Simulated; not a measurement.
# In4Li4O8, PBE: a self-consistent calculation at fixed positions

Program: an electronic-structure code (development build), plane waves with its own PAW datasets. The cell is a slab in vacuum. It was generated, and needn't be a real material.

## Input

Lengths are in Å, energies in eV and positions fractional. Keys for the starting density, mixing and convergence are left out.

```yaml
crystal:
  lattice:
    - [4.352746, 0.0, 0.0]
    - [-2.175077, 5.140477, 0.0]
    - [0.0, 0.0, 20.731625]
  atoms:
    - { symbol: In, position: [0.164692, 0.292833, 0.160285] }
    - { symbol: In, position: [0.349467, 0.662875, 0.352316] }
    - { symbol: In, position: [0.851911, 0.719323, 0.121204] }
    - { symbol: In, position: [0.990994, 0.092371, 0.319383] }
    - { symbol: Li, position: [0.566515, 0.153553, 0.062471] }
    - { symbol: Li, position: [0.689665, 0.468892, 0.25815] }
    - { symbol: Li, position: [0.261986, 0.49079, 0.03176] }
    - { symbol: Li, position: [0.469238, 0.899083, 0.208211] }
    - { symbol: O, position: [0.808652, 0.569858, 0.017745] }
    - { symbol: O, position: [0.91484, 0.89729, 0.208669] }
    - { symbol: O, position: [0.671785, 0.335872, 0.173589] }
    - { symbol: O, position: [0.852366, 0.658646, 0.348239] }
    - { symbol: O, position: [0.051688, 0.132491, 0.069119] }
    - { symbol: O, position: [0.238939, 0.475741, 0.251429] }
    - { symbol: O, position: [0.326134, 0.697353, 0.110743] }
    - { symbol: O, position: [0.560284, 0.107991, 0.307796] }
kpoints:
  mp_grid: { grid: [5, 4, 1], shift: [0.0, 0.0, 0.0] }
magnetization:
  spin_polarized: false
scf:
  occupations: { method: fermi_dirac }
  lower_state_search: "off"
hamiltonian:
  pseudopotentials: { kind: paw }
  xc: pbe
basis:
  ecutwfc: 420
```

## Result

- Free energy: -27749.8270 eV per cell, -1734.3642 eV per atom (its zero depends on the PAW datasets)
- Energy extrapolated to zero smearing: -27749.6920 eV per cell
- Valence electrons: 112
- k-points at the start of the run: 11
- Spin: not polarised

Electrons near each atom are the smooth valence density's integral over a sphere (radii in Å: In 1.40, Li 1.40, O 0.95). The spheres may overlap, only waves up to 11 Å⁻¹ are summed, and the values aren't ionic charges.

| Atom | Electrons |
|---|---|
| In 1 | 11.73 |
| In 2 | 11.41 |
| In 3 | 11.65 |
| In 4 | 11.53 |
| Li 5 | 2.68 |
| Li 6 | 3.56 |
| Li 7 | 3.15 |
| Li 8 | 3.06 |
| O 9 | 5.40 |
| O 10 | 5.66 |
| O 11 | 5.67 |
| O 12 | 5.56 |
| O 13 | 5.60 |
| O 14 | 5.62 |
| O 15 | 5.64 |
| O 16 | 5.62 |

Long-wave Fourier components of the smooth valence density, as its integral over the cell times exp(-iG·r), in electrons:

| h k l | d, Å | Re | Im |
|---|---|---|---|
| 0 0 1 | 20.732 | 24.0 | -83.5 |
| 0 0 2 | 10.366 | -26.8 | -16.2 |
| 0 0 3 | 6.910 | 9.72 | -11.1 |
| 0 0 4 | 5.183 | -20.5 | -20.2 |
| 0 1 0 | 5.141 | -8.73 | 4.63 |
| 0 1 1 | 4.989 | -5.38 | 0.45 |
| 0 1 -1 | 4.989 | -7.76 | -5.48 |
| 0 1 2 | 4.605 | -10.3 | 10.3 |
| 0 1 -2 | 4.605 | 0.20 | 1.31 |
| 0 0 5 | 4.146 | -9.92 | 21.1 |
| 0 1 3 | 4.125 | 12.3 | 10.2 |
| 0 1 -3 | 4.125 | -9.43 | 1.50 |
| 1 0 0 | 4.009 | 14.1 | -0.28 |
| 1 -1 0 | 4.008 | 14.4 | 8.27 |

This state isn't known to be the ground state.
